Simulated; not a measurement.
# Rb2F6Ge, r2SCAN: a self-consistent calculation at fixed positions

Program: an electronic-structure code (development build), plane waves with its own PAW datasets. The cell is a known structure type with other elements put in, at an estimated volume, with no exact symmetry. It was generated, and needn't be a real material.

## Input

Lengths are in Å, energies in eV and positions fractional. Keys for the starting density, mixing and convergence are left out.

```yaml
crystal:
  lattice:
    - [5.76640336, -0.08779515, -0.0917071]
    - [-2.95923425, 5.13066438, -0.00423157]
    - [-0.07547652, -0.0475978, 4.76808266]
  atoms:
    - { symbol: Rb, position: [0.319397, 0.670115, 0.675538] }
    - { symbol: Rb, position: [0.634827, 0.305012, 0.259497] }
    - { symbol: F, position: [0.143569, 0.853217, 0.208957] }
    - { symbol: F, position: [0.139825, 0.2947, 0.204521] }
    - { symbol: F, position: [0.707832, 0.879501, 0.217342] }
    - { symbol: F, position: [0.842905, 0.145931, 0.770803] }
    - { symbol: F, position: [0.272172, 0.128875, 0.794551] }
    - { symbol: F, position: [0.859791, 0.703326, 0.781769] }
    - { symbol: Ge, position: [0.9772, 0.970617, 0.030729] }
kpoints:
  mp_grid: { grid: [4, 4, 4], shift: [0.0, 0.0, 0.0] }
magnetization:
  spin_polarized: false
scf:
  occupations: { method: fermi_dirac }
  lower_state_search: "off"
hamiltonian:
  pseudopotentials: { kind: paw }
  xc: r2scan
basis:
  ecutwfc: 500
```

## Result

- Free energy: -15725.9217 eV per cell, -1747.3246 eV per atom (its zero depends on the PAW datasets)
- Energy extrapolated to zero smearing: -15725.9217 eV per cell
- Valence electrons: 74
- k-points at the start of the run: 36
- Spin: not polarised

Electrons near each atom are the smooth valence density's integral over a sphere (radii in Å: Rb 1.40, F 0.96, Ge 1.40). The spheres may overlap, only waves up to 11 Å⁻¹ are summed, and the values aren't ionic charges.

| Atom | Electrons |
|---|---|
| Rb 1 | 7.46 |
| Rb 2 | 7.46 |
| F 3 | 6.87 |
| F 4 | 6.77 |
| F 5 | 6.87 |
| F 6 | 6.73 |
| F 7 | 6.76 |
| F 8 | 6.78 |
| Ge 9 | 15.80 |

Long-wave Fourier components of the smooth valence density, as its integral over the cell times exp(-iG·r), in electrons:

| h k l | d, Å | Re | Im |
|---|---|---|---|
| 0 1 0 | 5.084 | 19.5 | 1.27 |
| 1 -1 0 | 5.080 | 15.2 | -0.45 |
| 1 0 0 | 4.949 | 17.7 | 0.77 |
| 0 0 1 | 4.766 | 16.6 | -2.47 |
| 0 1 -1 | 3.513 | 15.4 | 2.41 |
| 1 -1 -1 | 3.508 | 13.9 | -0.68 |
| 1 0 -1 | 3.499 | 12.6 | 1.88 |
| 1 -1 1 | 3.445 | 13.8 | -4.35 |
| 0 1 1 | 3.442 | 11.5 | -2.65 |
| 1 0 1 | 3.370 | 14.1 | 1.72 |
| 1 -2 0 | 2.961 | 7.14 | -1.23 |
| 1 1 0 | 2.883 | 8.22 | 4.76 |
| 2 -1 0 | 2.881 | 7.52 | 0.17 |
| 0 2 0 | 2.542 | -7.22 | 2.33 |

This state isn't known to be the ground state.
